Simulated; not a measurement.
# Tm2Zn4, PBE: a self-consistent calculation at fixed positions

Program: an electronic-structure code (development build), plane waves with its own PAW datasets. The cell is a known structure type with other elements put in, at an estimated volume. It was generated, and needn't be a real material.

## Input

Lengths are in Å, energies in eV and positions fractional. Keys for the starting density, mixing and convergence are left out.

```yaml
crystal:
  lattice:
    - [0.0, 3.763498, 3.763498]
    - [3.763498, 0.0, 3.763498]
    - [3.763498, 3.763498, 0.0]
  atoms:
    - { symbol: Tm, position: [0.0, 0.0, 0.0] }
    - { symbol: Tm, position: [0.25, 0.25, 0.25] }
    - { symbol: Zn, position: [0.625, 0.625, 0.625] }
    - { symbol: Zn, position: [0.125, 0.625, 0.625] }
    - { symbol: Zn, position: [0.625, 0.625, 0.125] }
    - { symbol: Zn, position: [0.625, 0.125, 0.625] }
kpoints:
  mp_grid: { grid: [4, 4, 4], shift: [0.0, 0.0, 0.0] }
magnetization:
  spin_polarized: false
scf:
  occupations: { method: fermi_dirac }
  lower_state_search: "off"
hamiltonian:
  pseudopotentials: { kind: paw }
  xc: pbe
basis:
  ecutwfc: 420
```

## Result

- Free energy: -39100.8625 eV per cell, -6516.8104 eV per atom (its zero depends on the PAW datasets)
- Energy extrapolated to zero smearing: -39100.5373 eV per cell
- Valence electrons: 94
- k-points at the start of the run: 8
- Spin: not polarised

Electrons near each atom are the smooth valence density's integral over a sphere (radii in Å: Tm 1.40, Zn 1.40). The spheres may overlap, only waves up to 11 Å⁻¹ are summed, and the values aren't ionic charges.

| Atom | Electrons |
|---|---|
| Tm 1 | 21.13 |
| Tm 2 | 21.13 |
| Zn 3 | 11.53 |
| Zn 4 | 11.53 |
| Zn 5 | 11.53 |
| Zn 6 | 11.53 |

Long-wave Fourier components of the smooth valence density, as its integral over the cell times exp(-iG·r), in electrons:

| h k l | d, Å | Re | Im |
|---|---|---|---|
| 0 1 0 | 4.346 | 4.63 | -4.63 |
| 1 0 0 | 4.346 | 4.63 | -4.63 |
| 0 0 1 | 4.346 | 4.63 | -4.63 |
| 1 1 1 | 4.346 | 4.63 | 4.63 |
| 1 -1 0 | 2.661 | 29.2 | 0.00 |
| 0 1 -1 | 2.661 | 29.2 | 0.00 |
| 1 0 -1 | 2.661 | 29.2 | 0.00 |
| 1 2 1 | 2.661 | 29.2 | 0.00 |
| 2 1 1 | 2.661 | 29.2 | 0.00 |
| 1 1 2 | 2.661 | 29.2 | 0.00 |
| 0 2 1 | 2.269 | 23.0 | 23.0 |
| 1 1 -1 | 2.269 | 23.0 | -23.0 |
| 1 2 0 | 2.269 | 23.0 | 23.0 |
| 1 -1 1 | 2.269 | 23.0 | -23.0 |

This state isn't known to be the ground state.
